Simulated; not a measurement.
# O2F4Sn4, a composed functional: a self-consistent calculation at fixed positions

Program: an electronic-structure code (development build), plane waves with its own PAW datasets. The cell is a slab in vacuum. It was generated, and needn't be a real material.

## Input

Lengths are in Å, energies in eV and positions fractional. Keys for the starting density, mixing and convergence are left out.

```yaml
crystal:
  lattice:
    - [6.238472, 0.0, 0.0]
    - [0.72137, 5.120755, 0.0]
    - [0.0, 0.0, 21.37967116]
  atoms:
    - { symbol: O, position: [0.474301, 0.732889, 0.46443474] }
    - { symbol: O, position: [0.739184, 0.342347, 0.53366856] }
    - { symbol: F, position: [0.620208, 0.843341, 0.59983072] }
    - { symbol: F, position: [0.230873, 0.241553, 0.5030272] }
    - { symbol: F, position: [0.535725, 0.188837, 0.39757394] }
    - { symbol: F, position: [0.948703, 0.79831, 0.50219771] }
    - { symbol: Sn, position: [0.71541, 0.486097, 0.44462287] }
    - { symbol: Sn, position: [0.347617, 0.516712, 0.56257143] }
    - { symbol: Sn, position: [0.213878, 0.979419, 0.42176584] }
    - { symbol: Sn, position: [0.903777, 0.059434, 0.60242607] }
kpoints:
  mp_grid: { grid: [3, 4, 1], shift: [0.5, 0.5, 0.0] }
magnetization:
  spin_polarized: false
scf:
  occupations: { method: fermi_dirac, width: 0.1149 }
  lower_state_search: "off"
hamiltonian:
  pseudopotentials: { kind: paw }
  xc: { exchange: { pbe: 0.18, rpw86: 0.82 }, correlation: pbesol }
efield:
  axis: 3
  dipole_correction: true
  amplitude: 0.3
basis:
  ecutwfc: 420
```

## Result

- Free energy: -28706.5353 eV per cell, -2870.6535 eV per atom (its zero depends on the PAW datasets)
- Energy extrapolated to zero smearing: -28706.5311 eV per cell
- Valence electrons: 96
- k-points at the start of the run: 6
- Spin: not polarised

Electrons near each atom are the smooth valence density's integral over a sphere (radii in Å: O 0.95, F 0.96, Sn 1.40). The spheres may overlap, only waves up to 11 Å⁻¹ are summed, and the values aren't ionic charges.

| Atom | Electrons |
|---|---|
| O 1 | 5.72 |
| O 2 | 5.60 |
| F 3 | 6.63 |
| F 4 | 6.70 |
| F 5 | 6.65 |
| F 6 | 6.61 |
| Sn 7 | 12.50 |
| Sn 8 | 11.91 |
| Sn 9 | 11.99 |
| Sn 10 | 11.94 |

Long-wave Fourier components of the smooth valence density, as its integral over the cell times exp(-iG·r), in electrons:

| h k l | d, Å | Re | Im |
|---|---|---|---|
| 0 0 1 | 21.380 | -85.7 | 2.27 |
| 0 0 2 | 10.690 | 59.1 | -2.66 |
| 0 0 3 | 7.127 | -25.9 | 0.54 |
| 1 0 0 | 6.178 | -7.27 | 3.73 |
| 1 0 1 | 5.935 | 1.63 | 2.58 |
| 1 0 -1 | 5.935 | 11.2 | -7.58 |
| 1 0 2 | 5.349 | 2.97 | -8.22 |
| 1 0 -2 | 5.349 | -10.9 | 7.20 |
| 0 0 4 | 5.345 | -2.58 | 3.13 |
| 0 1 0 | 5.121 | 3.97 | -2.39 |
| 0 1 1 | 4.980 | -3.47 | 2.38 |
| 0 1 -1 | 4.980 | 1.43 | 0.87 |
| 1 0 3 | 4.668 | -4.87 | 10.4 |
| 1 0 -3 | 4.668 | 5.52 | -3.26 |

This state isn't known to be the ground state.
